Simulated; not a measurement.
# Er2Co2AlC, PBE: a self-consistent calculation at fixed positions

Program: an electronic-structure code (development build), plane waves with its own PAW datasets. The cell is a known structure type with other elements put in, then strained and with its atoms displaced. It was generated, and needn't be a real material.

## Input

Lengths are in Å, energies in eV and positions fractional. Keys for the starting density, mixing and convergence are left out.

```yaml
crystal:
  lattice:
    - [-1.989758, 2.928803, 4.258962]
    - [3.919887, -0.019593, -0.014291]
    - [1.96074, 2.989163, -4.314246]
  atoms:
    - { symbol: Er, position: [0.18864, 0.708078, 0.819973] }
    - { symbol: Er, position: [0.824281, 0.305892, 0.170427] }
    - { symbol: Co, position: [0.275809, 0.02094, 0.314872] }
    - { symbol: Co, position: [0.695519, 0.976848, 0.716347] }
    - { symbol: Al, position: [0.504079, 0.491707, 0.509406] }
    - { symbol: C, position: [0.976766, 0.976631, 0.984081] }
kpoints:
  mp_grid: { grid: [4, 5, 4], shift: [0.0, 0.0, 0.5] }
magnetization:
  spin_polarized: true
scf:
  occupations: { method: fermi_dirac }
hamiltonian:
  pseudopotentials: { kind: paw }
  xc: pbe
basis:
  ecutwfc: 420
```

## Result

- Free energy: -35216.6990 eV per cell, -5869.4498 eV per atom (its zero depends on the PAW datasets)
- Energy extrapolated to zero smearing: -35216.5540 eV per cell
- Valence electrons: 85
- k-points at the start of the run: 40
- Spin: collinear
- Total spin moment of the cell: about 5.3 μB

Electrons near each atom are the smooth valence density's integral over a sphere (radii in Å: Er 1.40, Co 1.39, Al 1.40, C 1.06). The spheres may overlap, only waves up to 11 Å⁻¹ are summed, and the values aren't ionic charges. The spin moments are the program's own, from other spheres that don't overlap.

| Atom | Electrons | Spin moment, μB |
|---|---|---|
| Er 1 | 20.00 | 2.58 |
| Er 2 | 20.02 | 2.60 |
| Co 3 | 17.23 | 0.04 |
| Co 4 | 17.72 | -0.02 |
| Al 5 | 2.62 | 0.00 |
| C 6 | 4.19 | 0.00 |

Long-wave Fourier components of the smooth valence density, as its integral over the cell times exp(-iG·r), in electrons:

| h k l | d, Å | Re | Im |
|---|---|---|---|
| 0 0 1 | 4.910 | 8.99 | 1.83 |
| 1 0 0 | 4.825 | 9.17 | -0.77 |
| 1 0 -1 | 4.279 | 11.5 | 7.24 |
| 1 -1 -1 | 3.574 | 10.4 | 5.11 |
| 0 1 0 | 3.554 | 19.2 | 0.96 |
| 1 -1 0 | 3.283 | -30.0 | -0.42 |
| 0 1 1 | 3.253 | -38.3 | 2.12 |
| 1 0 1 | 2.958 | 10.2 | 0.43 |
| 1 -1 -2 | 2.610 | 4.22 | -4.24 |
| 0 1 -1 | 2.610 | 17.0 | -1.64 |
| 2 -1 -1 | 2.599 | 14.8 | -1.18 |
| 1 0 -2 | 2.589 | -31.6 | 0.08 |
| 1 1 0 | 2.569 | 12.5 | -1.86 |
| 2 0 -1 | 2.551 | -27.4 | 1.88 |

This state isn't known to be the ground state. An open f shell has many self-consistent states, and a run often ends in a higher one.
